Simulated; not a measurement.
# B6Si, PBE: a self-consistent calculation at fixed positions

Program: an electronic-structure code (development build), plane waves with its own PAW datasets. The cell is strained, with displaced atoms. It was generated, and needn't be a real material.

## Input

Lengths are in Å, energies in eV and positions fractional. Keys for the starting density, mixing and convergence are left out.

```yaml
crystal:
  lattice:
    - [4.175277, 0.069876, -0.025755]
    - [0.069876, 4.24466, -0.063275]
    - [-0.025755, -0.063275, 4.177885]
  atoms:
    - { symbol: B, position: [0.214038, 0.459966, 0.484231] }
    - { symbol: B, position: [0.486708, 0.231993, 0.496261] }
    - { symbol: B, position: [0.784122, 0.497242, 0.500472] }
    - { symbol: B, position: [0.525043, 0.786909, 0.513875] }
    - { symbol: B, position: [0.50166, 0.513061, 0.215798] }
    - { symbol: B, position: [0.501413, 0.495746, 0.772861] }
    - { symbol: Si, position: [0.955878, 0.032197, 0.998386] }
kpoints:
  mp_grid: { grid: [4, 4, 4], shift: [0.0, 0.5, 0.0] }
magnetization:
  spin_polarized: false
scf:
  occupations: { method: fermi_dirac }
  lower_state_search: "off"
hamiltonian:
  pseudopotentials: { kind: paw }
  xc: pbe
basis:
  ecutwfc: 420
```

## Result

- Free energy: -1566.2690 eV per cell, -223.7527 eV per atom (its zero depends on the PAW datasets)
- Energy extrapolated to zero smearing: -1566.2675 eV per cell
- Valence electrons: 22
- k-points at the start of the run: 32
- Spin: not polarised

Electrons near each atom are the smooth valence density's integral over a sphere (radii in Å: B 1.15, Si 1.40). The spheres may overlap, only waves up to 11 Å⁻¹ are summed, and the values aren't ionic charges.

| Atom | Electrons |
|---|---|
| B 1 | 3.69 |
| B 2 | 3.89 |
| B 3 | 3.74 |
| B 4 | 3.47 |
| B 5 | 3.60 |
| B 6 | 3.73 |
| Si 7 | 2.42 |

Long-wave Fourier components of the smooth valence density, as its integral over the cell times exp(-iG·r), in electrons:

| h k l | d, Å | Re | Im |
|---|---|---|---|
| 0 1 0 | 4.242 | -5.72 | -0.87 |
| 0 0 1 | 4.176 | -5.66 | -0.02 |
| 1 0 0 | 4.173 | -5.55 | 0.68 |
| 1 1 0 | 3.025 | 2.07 | -0.08 |
| 0 1 -1 | 3.021 | 2.79 | 0.18 |
| 1 0 -1 | 2.969 | 2.67 | 0.26 |
| 1 0 1 | 2.935 | 2.29 | -0.03 |
| 0 1 1 | 2.933 | 2.55 | 0.46 |
| 1 -1 0 | 2.927 | 3.06 | 0.39 |
| 1 1 -1 | 2.485 | 1.97 | -0.04 |
| 1 1 1 | 2.416 | 1.94 | 0.06 |
| 1 -1 1 | 2.411 | 0.94 | 0.21 |
| 1 -1 -1 | 2.383 | 0.68 | 0.16 |
| 0 2 0 | 2.121 | 1.45 | 0.42 |

This state isn't known to be the ground state.
